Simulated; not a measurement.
# Cr2F6, r2SCAN +U: a self-consistent calculation at fixed positions

Program: an electronic-structure code (development build), plane waves with its own PAW datasets. The cell matches entry 2102653 of the Crystallography Open Database, at 0.982 times its volume per atom.

## Input

Lengths are in Å, energies in eV and positions fractional. Keys for the starting density, mixing and convergence are left out.

```yaml
crystal:
  lattice:
    - [2.44042751, 1.40898335, 4.38282016]
    - [-2.44042751, 1.40898335, 4.38282016]
    - [0.0, -2.81796671, 4.38282016]
  atoms:
    - { symbol: Cr, position: [0.0, 0.0, 0.0] }
    - { symbol: Cr, position: [0.5, 0.5, 0.5] }
    - { symbol: F, position: [0.8771, 0.6229, 0.25] }
    - { symbol: F, position: [0.25, 0.8771, 0.6229] }
    - { symbol: F, position: [0.6229, 0.25, 0.8771] }
    - { symbol: F, position: [0.1229, 0.3771, 0.75] }
    - { symbol: F, position: [0.75, 0.1229, 0.3771] }
    - { symbol: F, position: [0.3771, 0.75, 0.1229] }
kpoints:
  mp_grid: { grid: [5, 5, 5], shift: [0.0, 0.0, 0.0] }
magnetization:
  spin_polarized: true
scf:
  occupations: { method: fermi_dirac, width: 0.0357 }
hamiltonian:
  pseudopotentials: { kind: paw }
  xc: r2scan
  hubbard:
    projectors: all-electron-ortho-atomic
    sites: [{ species: Cr, l: d, u_eff: 4.48 }]
basis:
  ecutwfc: 500
```

## Result

- Free energy: -11627.0111 eV per cell, -1453.3764 eV per atom (its zero depends on the PAW datasets)
- Energy extrapolated to zero smearing: -11627.0111 eV per cell
- Valence electrons: 70
- k-points at the start of the run: 63 (the crystal's symmetry wasn't imposed)
- Spin: collinear
- Total spin moment of the cell: about 0.0 μB

Electrons near each atom are the smooth valence density's integral over a sphere (radii in Å: Cr 1.40, F 0.96). The spheres may overlap, only waves up to 11 Å⁻¹ are summed, and the values aren't ionic charges. The spin moments are the program's own, from other spheres that don't overlap.

| Atom | Electrons | Spin moment, μB |
|---|---|---|
| Cr 1 | 14.34 | -2.40 |
| Cr 2 | 14.34 | 2.40 |
| F 3 | 6.82 | 0.00 |
| F 4 | 6.82 | 0.00 |
| F 5 | 6.82 | 0.00 |
| F 6 | 6.82 | 0.00 |
| F 7 | 6.82 | 0.00 |
| F 8 | 6.82 | 0.00 |

Long-wave Fourier components of the smooth valence density, as its integral over the cell times exp(-iG·r), in electrons:

| h k l | d, Å | Re | Im |
|---|---|---|---|
| 1 1 0 | 3.555 | 24.6 | 0.00 |
| 1 0 1 | 3.555 | 24.6 | 0.00 |
| 0 1 1 | 3.555 | 24.6 | 0.00 |
| 1 1 2 | 2.595 | 12.6 | 0.00 |
| 2 1 1 | 2.595 | 12.6 | 0.00 |
| 1 2 1 | 2.595 | 12.6 | 0.00 |
| 0 1 -1 | 2.440 | 2.16 | 0.00 |
| 1 0 -1 | 2.440 | 2.16 | 0.00 |
| 1 -1 0 | 2.440 | 2.16 | 0.00 |
| 2 2 2 | 2.191 | -11.9 | 0.00 |
| 1 0 2 | 2.132 | -20.9 | 0.00 |
| 0 1 2 | 2.132 | 20.9 | 0.00 |
| 2 1 0 | 2.132 | -20.9 | 0.00 |
| 1 2 0 | 2.132 | 20.9 | 0.00 |

This state isn't known to be the ground state.
